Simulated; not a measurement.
# O3PbTi, revPBE +U: a self-consistent calculation at fixed positions

Program: an electronic-structure code (development build), plane waves with its own PAW datasets. The cell is strained, with displaced atoms. It was generated, and needn't be a real material.

## Input

Lengths are in Å, energies in eV and positions fractional. Keys for the starting density, mixing and convergence are left out.

```yaml
crystal:
  lattice:
    - [3.84499332, 0.00576346, -0.01374231]
    - [0.00576346, 3.96812462, -0.01030732]
    - [-0.01455511, -0.01091696, 4.24419893]
  atoms:
    - { symbol: O, position: [0.4878855, 0.99007099, 0.62148919] }
    - { symbol: O, position: [0.99808031, 0.49336949, 0.60840183] }
    - { symbol: O, position: [0.50218223, 0.50275918, 0.13753015] }
    - { symbol: Pb, position: [0.00014968, 0.9912391, 0.00647527] }
    - { symbol: Ti, position: [0.49620478, 0.49656685, 0.53005009] }
kpoints:
  mp_grid: { grid: [5, 5, 4], shift: [0.5, 0.5, 0.5] }
magnetization:
  spin_polarized: true
scf:
  occupations: { method: gaussian, width: 0.0108 }
hamiltonian:
  pseudopotentials: { kind: paw }
  xc: revpbe
  hubbard:
    projectors: all-electron-ortho-atomic
    sites: [{ species: Ti, l: d, u_eff: 3.18 }]
    double_counting: amf
basis:
  ecutwfc: 420
```

## Result

- Free energy: -16130.0088 eV per cell, -3226.0018 eV per atom (its zero depends on the PAW datasets)
- Energy extrapolated to zero smearing: -16130.0088 eV per cell
- Valence electrons: 44
- k-points at the start of the run: 50
- Spin: collinear, with every site's spin moment under 0.01 μB

Electrons near each atom are the smooth valence density's integral over a sphere (radii in Å: O 0.95, Pb 1.40, Ti 1.40). The spheres may overlap, only waves up to 11 Å⁻¹ are summed, and the values aren't ionic charges.

| Atom | Electrons |
|---|---|
| O 1 | 5.69 |
| O 2 | 5.72 |
| O 3 | 5.77 |
| Pb 4 | 11.81 |
| Ti 5 | 12.35 |

Eigenvalues of the Hubbard occupation matrices (spin up; spin down):

- Ti 5 3d: 0.15 0.21 0.22 0.28 0.32; 0.15 0.21 0.22 0.28 0.32

Long-wave Fourier components of the smooth valence density, as the integral over the cell of the density times exp(-iG·r), in electrons:

| h k l | d, Å | Re | Im |
|---|---|---|---|
| 0 0 1 | 4.244 | -3.51 | 4.20 |
| 0 1 0 | 3.968 | -4.37 | 0.53 |
| 1 0 0 | 3.845 | -4.33 | -0.47 |
| 0 1 -1 | 2.906 | 11.5 | -1.48 |
| 0 1 1 | 2.891 | 11.5 | 2.54 |
| 1 0 -1 | 2.859 | 10.5 | -1.07 |
| 1 0 1 | 2.840 | 11.0 | 1.86 |
| 1 1 0 | 2.765 | 9.31 | -0.28 |
| 1 -1 0 | 2.757 | 9.24 | -0.27 |
| 1 1 -1 | 2.326 | 7.31 | 7.29 |
| 1 -1 -1 | 2.314 | 7.66 | 6.43 |
| 1 -1 1 | 2.311 | 7.57 | -7.13 |
| 1 1 1 | 2.308 | 7.92 | -6.26 |
| 0 0 2 | 2.122 | 9.79 | -12.1 |

This state isn't known to be the ground state.
